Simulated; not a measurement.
# Fe6Sn2, a composed functional: a self-consistent calculation at fixed positions

Program: an electronic-structure code (development build), plane waves with its own PAW datasets. The cell is strained, with displaced atoms. It was generated, and needn't be a real material.

## Input

Lengths are in Å, energies in eV and positions fractional. Keys for the starting density, mixing and convergence are left out.

```yaml
crystal:
  lattice:
    - [2.743962, 4.808749, 0.000978]
    - [-2.792628, 4.836846, 0.021082]
    - [-0.016062, 0.010176, 4.446892]
  atoms:
    - { symbol: Fe, position: [0.845562, 0.849344, 0.243741] }
    - { symbol: Fe, position: [0.140972, 0.700007, 0.759596] }
    - { symbol: Fe, position: [0.305839, 0.842974, 0.250466] }
    - { symbol: Fe, position: [0.158496, 0.146861, 0.759249] }
    - { symbol: Fe, position: [0.844989, 0.296258, 0.239534] }
    - { symbol: Fe, position: [0.704572, 0.144645, 0.758402] }
    - { symbol: Sn, position: [0.331252, 0.320081, 0.253644] }
    - { symbol: Sn, position: [0.678131, 0.668852, 0.751311] }
kpoints:
  mp_grid: { grid: [4, 4, 4], shift: [0.5, 0.0, 0.5] }
magnetization:
  spin_polarized: false
scf:
  occupations: { method: fermi_dirac }
  lower_state_search: "off"
hamiltonian:
  pseudopotentials: { kind: paw }
  xc: { exchange: { rpw86: 0.48, rpbe: 0.52 }, correlation: pbesol }
basis:
  ecutwfc: 420
```

## Result

- Free energy: -39117.6265 eV per cell, -4889.7033 eV per atom (its zero depends on the PAW datasets)
- Energy extrapolated to zero smearing: -39117.1940 eV per cell
- Valence electrons: 124
- k-points at the start of the run: 32
- Spin: not polarised

Electrons near each atom are the smooth valence density's integral over a sphere (radii in Å: Fe 1.40, Sn 1.40). The spheres may overlap, only waves up to 11 Å⁻¹ are summed, and the values aren't ionic charges.

| Atom | Electrons |
|---|---|
| Fe 1 | 15.72 |
| Fe 2 | 15.69 |
| Fe 3 | 15.65 |
| Fe 4 | 15.68 |
| Fe 5 | 15.67 |
| Fe 6 | 15.71 |
| Sn 7 | 12.38 |
| Sn 8 | 12.39 |

Long-wave Fourier components of the smooth valence density, as the integral over the cell of the density times exp(-iG·r), in electrons:

| h k l | d, Å | Re | Im |
|---|---|---|---|
| 0 1 0 | 4.823 | 14.4 | 0.38 |
| 1 1 0 | 4.823 | 10.5 | 0.95 |
| 1 0 0 | 4.781 | 13.2 | 1.12 |
| 0 0 1 | 4.447 | 3.57 | -0.03 |
| 0 1 1 | 3.283 | 0.97 | -0.37 |
| 1 1 1 | 3.276 | -0.96 | -1.06 |
| 1 0 -1 | 3.263 | 0.61 | -1.03 |
| 1 1 -1 | 3.262 | 2.82 | 1.27 |
| 0 1 -1 | 3.255 | 0.34 | -0.69 |
| 1 0 1 | 3.250 | 2.32 | 2.59 |
| 1 2 0 | 2.792 | -4.68 | -0.04 |
| 1 -1 0 | 2.768 | -4.34 | -0.69 |
| 2 1 0 | 2.768 | -5.18 | 2.68 |
| 0 2 0 | 2.411 | -35.9 | -1.54 |

This state isn't known to be the ground state. Spin polarisation was switched off, and a magnetic state may lie much lower.
